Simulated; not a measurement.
# OF2, PBE: a self-consistent calculation at fixed positions

Program: an electronic-structure code (development build), plane waves with its own PAW datasets. The system is an isolated atom, molecule or cluster in a periodic box.

## Input

Lengths are in Å, energies in eV and positions fractional. Keys for the starting density, mixing and convergence are left out.

```yaml
crystal:
  lattice:
    - [10.190947, 0.0, 0.0]
    - [0.0, 10.190947, 0.0]
    - [0.0, 0.0, 10.190947]
  atoms:
    - { symbol: O, position: [0.5, 0.5, 0.5] }
    - { symbol: F, position: [0.592537019, 0.5, 0.564195754] }
    - { symbol: F, position: [0.407462981, 0.5, 0.564195754] }
kpoints:
  mp_grid: { grid: [1, 1, 1], shift: [0.0, 0.0, 0.0] }
magnetization:
  spin_polarized: false
scf:
  occupations: { method: fermi_dirac }
  lower_state_search: "off"
hamiltonian:
  pseudopotentials: { kind: paw }
  xc: pbe
basis:
  ecutwfc: 420
```

## Result

- Free energy: -2171.9377 eV per cell, -723.9792 eV per atom (its zero depends on the PAW datasets)
- Energy extrapolated to zero smearing: -2171.9377 eV per cell
- Valence electrons: 20
- k-points at the start of the run: 1
- Spin: not polarised

Electrons near each atom are the smooth valence density's integral over a sphere (radii in Å: O 0.95, F 0.96). The spheres may overlap, only waves up to 11 Å⁻¹ are summed, and the values aren't ionic charges.

| Atom | Electrons |
|---|---|
| O 1 | 7.27 |
| F 2 | 7.35 |
| F 3 | 7.35 |

Long-wave Fourier components of the smooth valence density, as its integral over the cell times exp(-iG·r), in electrons:

| h k l | d, Å | Re | Im |
|---|---|---|---|
| 0 0 1 | 10.191 | -18.3 | 5.33 |
| 0 1 0 | 10.191 | -19.4 | 0.00 |
| 1 0 0 | 10.191 | -17.2 | 0.00 |
| 0 1 1 | 7.206 | 17.8 | -5.19 |
| 0 1 -1 | 7.206 | 17.8 | 5.19 |
| 1 0 1 | 7.206 | 15.8 | -4.32 |
| 1 0 -1 | 7.206 | 15.8 | 4.32 |
| 1 1 0 | 7.206 | 16.7 | 0.00 |
| 1 -1 0 | 7.206 | 16.7 | 0.00 |
| 1 1 1 | 5.884 | -15.4 | 4.22 |
| 1 1 -1 | 5.884 | -15.4 | -4.22 |
| 1 -1 1 | 5.884 | -15.4 | 4.22 |
| 1 -1 -1 | 5.884 | -15.4 | -4.22 |
| 0 0 2 | 5.096 | 14.0 | -9.05 |

This state isn't known to be the ground state.
